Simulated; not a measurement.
# Be2Li2P2, PBE: a self-consistent calculation at fixed positions

Program: an electronic-structure code (development build), plane waves with its own PAW datasets. The cell is disordered. It was generated, and needn't be a real material.

## Input

Lengths are in Å, energies in eV and positions fractional. Keys for the starting density, mixing and convergence are left out.

```yaml
crystal:
  lattice:
    - [4.296466, 0.362382, 0.201516]
    - [-0.210794, 4.319836, -0.211491]
    - [-1.224419, -0.031993, 4.474245]
  atoms:
    - { symbol: Be, position: [0.75378, 0.934135, 0.24346] }
    - { symbol: Be, position: [0.303203, 0.763205, 0.563019] }
    - { symbol: Li, position: [0.45827, 0.459684, 0.164474] }
    - { symbol: Li, position: [0.906706, 0.639966, 0.834994] }
    - { symbol: P, position: [0.634483, 0.145889, 0.768031] }
    - { symbol: P, position: [0.119738, 0.267804, 0.493377] }
kpoints:
  mp_grid: { grid: [4, 4, 4], shift: [0.5, 0.5, 0.0] }
magnetization:
  spin_polarized: false
scf:
  occupations: { method: fermi_dirac }
  lower_state_search: "off"
hamiltonian:
  pseudopotentials: { kind: paw }
  xc: pbe
basis:
  ecutwfc: 420
```

## Result

- Free energy: -2105.1152 eV per cell, -350.8525 eV per atom (its zero depends on the PAW datasets)
- Energy extrapolated to zero smearing: -2105.0827 eV per cell
- Valence electrons: 20
- k-points at the start of the run: 32
- Spin: not polarised

Electrons near each atom are the smooth valence density's integral over a sphere (radii in Å: Be 1.31, Li 1.40, P 1.39). The spheres may overlap, only waves up to 11 Å⁻¹ are summed, and the values aren't ionic charges.

| Atom | Electrons |
|---|---|
| Be 1 | 1.69 |
| Be 2 | 1.83 |
| Li 3 | 2.93 |
| Li 4 | 3.02 |
| P 5 | 4.54 |
| P 6 | 4.58 |

Long-wave Fourier components of the smooth valence density, as the integral over the cell of the density times exp(-iG·r), in electrons:

| h k l | d, Å | Re | Im |
|---|---|---|---|
| 0 0 1 | 4.524 | -1.48 | 2.29 |
| 0 1 0 | 4.325 | -1.04 | -2.72 |
| 1 0 0 | 4.211 | -0.43 | 0.93 |
| 1 0 -1 | 3.483 | 0.40 | 1.39 |
| 0 1 -1 | 3.182 | -1.01 | 0.51 |
| 0 1 1 | 3.073 | -1.39 | 2.80 |
| 1 1 0 | 3.055 | -0.97 | 2.31 |
| 1 -1 0 | 2.981 | 0.72 | 0.00 |
| 1 0 1 | 2.795 | -3.16 | 3.54 |
| 1 1 -1 | 2.777 | 1.47 | 4.18 |
| 1 -1 -1 | 2.652 | -1.69 | 1.24 |
| 1 -1 1 | 2.353 | 1.95 | -4.17 |
| 1 1 1 | 2.342 | 0.10 | -1.07 |
| 0 0 2 | 2.262 | -1.57 | 0.07 |

This state isn't known to be the ground state.
